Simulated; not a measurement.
# Cl2B6Zn4, r2SCAN: a self-consistent calculation at fixed positions

Program: an electronic-structure code (development build), plane waves with its own PAW datasets. The cell is a slab in vacuum. It was generated, and needn't be a real material.

## Input

Lengths are in Å, energies in eV and positions fractional. Keys for the starting density, mixing and convergence are left out.

```yaml
crystal:
  lattice:
    - [3.388985, 0.0, 0.0]
    - [-0.71336, 13.601823, 0.0]
    - [0.0, 0.0, 12.522658]
  atoms:
    - { symbol: Cl, position: [0.237445, 0.505453, 0.122339] }
    - { symbol: Cl, position: [0.224956, 0.000899, 0.098421] }
    - { symbol: B, position: [0.974039, 0.2515, 0.069505] }
    - { symbol: B, position: [0.989349, 0.750744, 0.15559] }
    - { symbol: B, position: [0.279081, 0.2552, 0.192727] }
    - { symbol: B, position: [0.453303, 0.752239, 0.162191] }
    - { symbol: B, position: [0.494145, 0.253952, 0.077782] }
    - { symbol: B, position: [0.25398, 0.741719, 0.036718] }
    - { symbol: Zn, position: [0.714872, 0.373757, 0.193048] }
    - { symbol: Zn, position: [0.763514, 0.869691, 0.042925] }
    - { symbol: Zn, position: [0.741408, 0.130844, 0.189336] }
    - { symbol: Zn, position: [0.747656, 0.624381, 0.035232] }
kpoints:
  mp_grid: { grid: [5, 2, 1], shift: [0.5, 0.5, 0.0] }
magnetization:
  spin_polarized: false
scf:
  occupations: { method: fermi_dirac }
  lower_state_search: "off"
hamiltonian:
  pseudopotentials: { kind: paw }
  xc: r2scan
basis:
  ecutwfc: 500
```

## Result

- Free energy: -16400.8615 eV per cell, -1366.7385 eV per atom (its zero depends on the PAW datasets)
- Energy extrapolated to zero smearing: -16400.7651 eV per cell
- Valence electrons: 80
- k-points at the start of the run: 5
- Spin: not polarised

Electrons near each atom are the smooth valence density's integral over a sphere (radii in Å: Cl 1.28, B 1.15, Zn 1.40). The spheres may overlap, only waves up to 11 Å⁻¹ are summed, and the values aren't ionic charges.

| Atom | Electrons |
|---|---|
| Cl 1 | 6.23 |
| Cl 2 | 6.22 |
| B 3 | 2.99 |
| B 4 | 3.15 |
| B 5 | 2.94 |
| B 6 | 3.11 |
| B 7 | 3.29 |
| B 8 | 2.90 |
| Zn 9 | 11.12 |
| Zn 10 | 11.09 |
| Zn 11 | 11.03 |
| Zn 12 | 11.06 |

Long-wave Fourier components of the smooth valence density, as its integral over the cell times exp(-iG·r), in electrons:

| h k l | d, Å | Re | Im |
|---|---|---|---|
| 0 1 0 | 13.602 | -0.85 | 0.07 |
| 0 0 1 | 12.523 | 53.4 | -46.7 |
| 0 1 1 | 9.213 | -10.9 | 10.6 |
| 0 1 -1 | 9.213 | 11.1 | 8.91 |
| 0 2 0 | 6.801 | -5.28 | -0.34 |
| 0 0 2 | 6.261 | 6.49 | -47.5 |
| 0 2 1 | 5.976 | -1.86 | 2.16 |
| 0 2 -1 | 5.976 | -3.02 | -3.67 |
| 0 1 2 | 5.688 | -1.56 | 23.6 |
| 0 1 -2 | 5.688 | 4.33 | 23.9 |
| 0 2 2 | 4.606 | 1.28 | -0.79 |
| 0 2 -2 | 4.606 | 0.63 | -1.54 |
| 0 3 0 | 4.534 | -0.57 | 0.76 |
| 0 3 1 | 4.263 | -8.35 | 9.70 |

This state isn't known to be the ground state.
